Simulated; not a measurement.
# PrTe, LDA: a self-consistent calculation at fixed positions

Program: an electronic-structure code (development build), plane waves with its own PAW datasets. The cell is a known structure type with other elements put in, at an estimated volume. It was generated, and needn't be a real material.

## Input

Lengths are in Å, energies in eV and positions fractional. Keys for the starting density, mixing and convergence are left out.

```yaml
crystal:
  lattice:
    - [0.0, 3.27707566, 3.27707566]
    - [3.27707566, 0.0, 3.27707566]
    - [3.27707566, 3.27707566, 0.0]
  atoms:
    - { symbol: Pr, position: [0.5, 0.5, 0.5], spin: 2, spin_axis: [1.0, 0.0, 0.0] }
    - { symbol: Te, position: [0.0, 0.0, 0.0] }
kpoints:
  mp_grid: { grid: [5, 5, 5], shift: [0.0, 0.0, 0.0] }
magnetization:
  noncollinear: true
  spin_orbit: false
  spin_spiral: { q: [0.0, 0.0, 0.0] }
scf:
  occupations: { method: fermi_dirac }
hamiltonian:
  pseudopotentials: { kind: paw }
  xc: lda
basis:
  ecutwfc: 420
```

## Result

- Free energy: -13582.0785 eV per cell, -6791.0393 eV per atom (its zero depends on the PAW datasets)
- Energy extrapolated to zero smearing: -13581.8777 eV per cell
- Valence electrons: 29
- k-points at the start of the run: 10
- Spin: spinor wavefunctions

Electrons near each atom are the smooth valence density's integral over a sphere (radii in Å: Pr 1.40, Te 1.40). The spheres may overlap, only waves up to 11 Å⁻¹ are summed, and the values aren't ionic charges. The spin moments are the program's own, under a smooth weight round each atom that overlaps its neighbours', so an atom can show some of a neighbour's spin and they needn't add up to the total. Each is in the spiral's frame at its atom.

| Atom | Electrons | Spin moment (x, y, z), μB |
|---|---|---|
| Pr 1 | 10.42 | 2.19, 0.00, 0.00 |
| Te 2 | 14.22 | -0.01, 0.00, 0.00 |

Long-wave Fourier components of the smooth valence density, as its integral over the cell times exp(-iG·r), in electrons:

| h k l | d, Å | Re | Im |
|---|---|---|---|
| 0 1 0 | 3.784 | 3.85 | 0.00 |
| 1 0 0 | 3.784 | 3.85 | 0.00 |
| 0 0 1 | 3.784 | 3.85 | 0.00 |
| 1 1 1 | 3.784 | 3.85 | 0.00 |
| 0 1 1 | 3.277 | 16.5 | 0.00 |
| 1 0 1 | 3.277 | 16.5 | 0.00 |
| 1 1 0 | 3.277 | 16.5 | 0.00 |
| 1 2 1 | 2.317 | 10.9 | 0.00 |
| 2 1 1 | 2.317 | 10.9 | 0.00 |
| 0 1 -1 | 2.317 | 10.9 | 0.00 |
| 1 0 -1 | 2.317 | 10.9 | 0.00 |
| 1 1 2 | 2.317 | 10.9 | 0.00 |
| 1 -1 0 | 2.317 | 10.9 | 0.00 |
| 0 2 1 | 1.976 | 3.36 | 0.00 |

This state isn't known to be the ground state. An open f shell has many self-consistent states, and a run often ends in a higher one.
